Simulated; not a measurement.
# Sm2Br6, a composed functional: a self-consistent calculation at fixed positions

Program: an electronic-structure code (development build), plane waves with its own PAW datasets. The cell is a known structure type with other elements put in, at an estimated volume. It was generated, and needn't be a real material.

## Input

Lengths are in Å, energies in eV and positions fractional. Keys for the starting density, mixing and convergence are left out.

```yaml
crystal:
  lattice:
    - [3.93387, 6.813662, 0.0]
    - [-3.93387, 6.813662, 0.0]
    - [0.0, 0.0, 4.465033]
  atoms:
    - { symbol: Sm, position: [0.3333, 0.3334, 0.25] }
    - { symbol: Sm, position: [0.6666, 0.6667, 0.75] }
    - { symbol: Br, position: [0.3882, 0.9136, 0.25] }
    - { symbol: Br, position: [0.0864, 0.3018, 0.75] }
    - { symbol: Br, position: [0.6982, 0.3882, 0.25] }
    - { symbol: Br, position: [0.6118, 0.0864, 0.75] }
    - { symbol: Br, position: [0.9136, 0.6982, 0.25] }
    - { symbol: Br, position: [0.3018, 0.6118, 0.75] }
kpoints:
  mp_grid: { grid: [3, 3, 4], shift: [0.0, 0.0, 0.5] }
magnetization:
  spin_polarized: false
scf:
  occupations: { method: fermi_dirac }
  lower_state_search: standard
hamiltonian:
  pseudopotentials: { kind: paw }
  xc: { exchange: r2scan, correlation: pbe }
basis:
  ecutwfc: 500
```

## Result

- Free energy: -33275.4203 eV per cell, -4159.4275 eV per atom (its zero depends on the PAW datasets)
- Energy extrapolated to zero smearing: -33275.1573 eV per cell
- Valence electrons: 74
- k-points at the start of the run: 18 (the crystal's symmetry wasn't imposed)
- Spin: not polarised

Electrons near each atom are the smooth valence density's integral over a sphere (radii in Å: Sm 1.40, Br 1.40). The spheres may overlap, only waves up to 11 Å⁻¹ are summed, and the values aren't ionic charges.

| Atom | Electrons |
|---|---|
| Sm 1 | 13.44 |
| Sm 2 | 13.44 |
| Br 3 | 6.15 |
| Br 4 | 6.15 |
| Br 5 | 6.15 |
| Br 6 | 6.15 |
| Br 7 | 6.15 |
| Br 8 | 6.15 |

Long-wave Fourier components of the smooth valence density, as the integral over the cell of the density times exp(-iG·r), in electrons:

| h k l | d, Å | Re | Im |
|---|---|---|---|
| 0 1 0 | 6.814 | -16.2 | 0.00 |
| 1 0 0 | 6.814 | -16.2 | 0.00 |
| 1 1 0 | 6.814 | -16.2 | 0.00 |
| 1 -1 0 | 3.934 | 11.7 | 0.01 |
| 1 2 0 | 3.934 | 11.7 | -0.01 |
| 2 1 0 | 3.934 | 11.7 | 0.01 |
| 0 1 1 | 3.735 | -11.1 | 0.01 |
| 0 1 -1 | 3.735 | 11.1 | -0.01 |
| 1 0 1 | 3.735 | -11.1 | -0.01 |
| 1 0 -1 | 3.735 | 11.1 | 0.01 |
| 1 1 1 | 3.735 | 11.1 | 0.00 |
| 1 1 -1 | 3.735 | -11.1 | 0.00 |
| 0 2 0 | 3.407 | -10.6 | 0.01 |
| 2 0 0 | 3.407 | -10.6 | -0.01 |

This state isn't known to be the ground state. Spin polarisation was switched off, and a magnetic state may lie much lower.
